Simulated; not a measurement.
# Cd2Mg5Sr, PBE: a self-consistent calculation at fixed positions

Program: an electronic-structure code (development build), plane waves with its own PAW datasets. The cell is a crystal's, with a point defect. It was generated, and needn't be a real material.

## Input

Lengths are in Å, energies in eV and positions fractional. Keys for the starting density, mixing and convergence are left out.

```yaml
crystal:
  lattice:
    - [6.625582, 0.056901, -0.060297]
    - [-3.263514, 5.808518, 0.081363]
    - [-0.048463, 0.04753, 5.386445]
  atoms:
    - { symbol: Cd, position: [0.349563, 0.685632, 0.298162] }
    - { symbol: Cd, position: [0.671538, 0.335432, 0.767613] }
    - { symbol: Mg, position: [0.826402, 0.649332, 0.223886] }
    - { symbol: Mg, position: [0.075671, 0.808096, 0.771078] }
    - { symbol: Mg, position: [0.372795, 0.202811, 0.222687] }
    - { symbol: Sr, position: [0.129441, 0.35518, 0.779514] }
    - { symbol: Mg, position: [0.843395, 0.177438, 0.223026] }
    - { symbol: Mg, position: [0.701222, 0.82887, 0.747702] }
kpoints:
  mp_grid: { grid: [3, 3, 4], shift: [0.0, 0.5, 0.5] }
magnetization:
  spin_polarized: false
scf:
  occupations: { method: gaussian, width: 0.0125 }
  lower_state_search: "off"
hamiltonian:
  pseudopotentials: { kind: paw }
  xc: pbe
basis:
  ecutwfc: 420
```

## Result

- Free energy: -29671.0200 eV per cell, -3708.8775 eV per atom (its zero depends on the PAW datasets)
- Energy extrapolated to zero smearing: -29671.0195 eV per cell
- Valence electrons: 100
- k-points at the start of the run: 18
- Spin: not polarised

Electrons near each atom are the smooth valence density's integral over a sphere (radii in Å: Cd 1.40, Mg 1.40, Sr 1.40). The spheres may overlap, only waves up to 11 Å⁻¹ are summed, and the values aren't ionic charges.

| Atom | Electrons |
|---|---|
| Cd 1 | 18.69 |
| Cd 2 | 18.76 |
| Mg 3 | 8.81 |
| Mg 4 | 8.93 |
| Mg 5 | 8.79 |
| Sr 6 | 8.15 |
| Mg 7 | 8.85 |
| Mg 8 | 8.90 |

Long-wave Fourier components of the smooth valence density, as its integral over the cell times exp(-iG·r), in electrons:

| h k l | d, Å | Re | Im |
|---|---|---|---|
| 0 1 0 | 5.836 | -12.2 | 1.72 |
| 1 0 0 | 5.804 | -5.45 | 8.88 |
| 1 -1 0 | 5.719 | -8.19 | -2.80 |
| 0 0 1 | 5.385 | 3.53 | -0.30 |
| 0 1 1 | 3.993 | 10.3 | -7.53 |
| 1 -1 -1 | 3.969 | -13.3 | -8.67 |
| 1 0 -1 | 3.962 | 21.8 | -2.35 |
| 1 0 1 | 3.934 | -13.7 | 12.8 |
| 0 1 -1 | 3.923 | -8.53 | -7.05 |
| 1 -1 1 | 3.873 | 17.3 | -4.76 |
| 1 1 0 | 3.380 | 15.1 | 3.37 |
| 1 -2 0 | 3.330 | 16.7 | -2.23 |
| 2 -1 0 | 3.312 | 15.1 | 0.40 |
| 0 2 0 | 2.918 | -37.6 | 0.82 |

This state isn't known to be the ground state.
